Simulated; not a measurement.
# Fe2I6, a composed functional: a self-consistent calculation at fixed positions

Program: an electronic-structure code (development build), plane waves with its own PAW datasets. The cell is a known structure type with other elements put in, then strained and with its atoms displaced. It was generated, and needn't be a real material.

## Input

Lengths are in Å, energies in eV and positions fractional. Keys for the starting density, mixing and convergence are left out.

```yaml
crystal:
  lattice:
    - [3.771762, 6.887633, -0.213618]
    - [-3.769152, 6.886126, -0.19452]
    - [-3.786358, 2.093301, 6.543859]
  atoms:
    - { symbol: Fe, position: [0.999731, 0.005673, 0.996682] }
    - { symbol: Fe, position: [0.507115, 0.99898, 0.502153] }
    - { symbol: I, position: [0.158371, 0.093905, 0.255971] }
    - { symbol: I, position: [0.745235, 0.902418, 0.244475] }
    - { symbol: I, position: [0.339048, 0.489039, 0.260985] }
    - { symbol: I, position: [0.84111, 0.914527, 0.759952] }
    - { symbol: I, position: [0.263373, 0.077614, 0.761487] }
    - { symbol: I, position: [0.666948, 0.497025, 0.755461] }
kpoints:
  mp_grid: { grid: [3, 3, 3], shift: [0.5, 0.5, 0.5] }
magnetization:
  spin_polarized: false
scf:
  occupations: { method: fermi_dirac }
  lower_state_search: "off"
hamiltonian:
  pseudopotentials: { kind: paw }
  xc: { exchange: slater, correlation: vwn5 }
basis:
  ecutwfc: 420
```

## Result

- Free energy: -52974.7765 eV per cell, -6621.8471 eV per atom (its zero depends on the PAW datasets)
- Energy extrapolated to zero smearing: -52974.4317 eV per cell
- Valence electrons: 134
- k-points at the start of the run: 14
- Spin: not polarised

Electrons near each atom are the smooth valence density's integral over a sphere (radii in Å: Fe 1.40, I 1.40). The spheres may overlap, only waves up to 11 Å⁻¹ are summed, and the values aren't ionic charges.

| Atom | Electrons |
|---|---|
| Fe 1 | 15.09 |
| Fe 2 | 15.09 |
| I 3 | 14.97 |
| I 4 | 14.96 |
| I 5 | 14.97 |
| I 6 | 14.99 |
| I 7 | 14.97 |
| I 8 | 14.98 |

Long-wave Fourier components of the smooth valence density, as its integral over the cell times exp(-iG·r), in electrons:

| h k l | d, Å | Re | Im |
|---|---|---|---|
| 1 1 0 | 6.621 | -2.01 | -0.19 |
| 0 0 1 | 6.593 | 1.45 | 0.47 |
| 0 1 1 | 6.225 | 1.12 | 1.80 |
| 1 0 0 | 6.210 | -0.83 | 1.02 |
| 1 0 -1 | 5.584 | 48.6 | 1.58 |
| 0 1 0 | 5.560 | 48.1 | -0.80 |
| 1 1 1 | 5.494 | 46.8 | 0.94 |
| 1 1 -1 | 4.135 | 7.78 | -3.28 |
| 2 1 0 | 3.918 | -1.94 | -1.09 |
| 1 2 1 | 3.917 | -7.93 | 1.22 |
| 0 1 2 | 3.914 | 9.80 | 0.54 |
| 1 0 1 | 3.898 | 8.81 | 0.91 |
| 1 -1 -1 | 3.770 | -5.15 | 2.22 |
| 2 1 -1 | 3.451 | 44.4 | 2.00 |

This state isn't known to be the ground state.
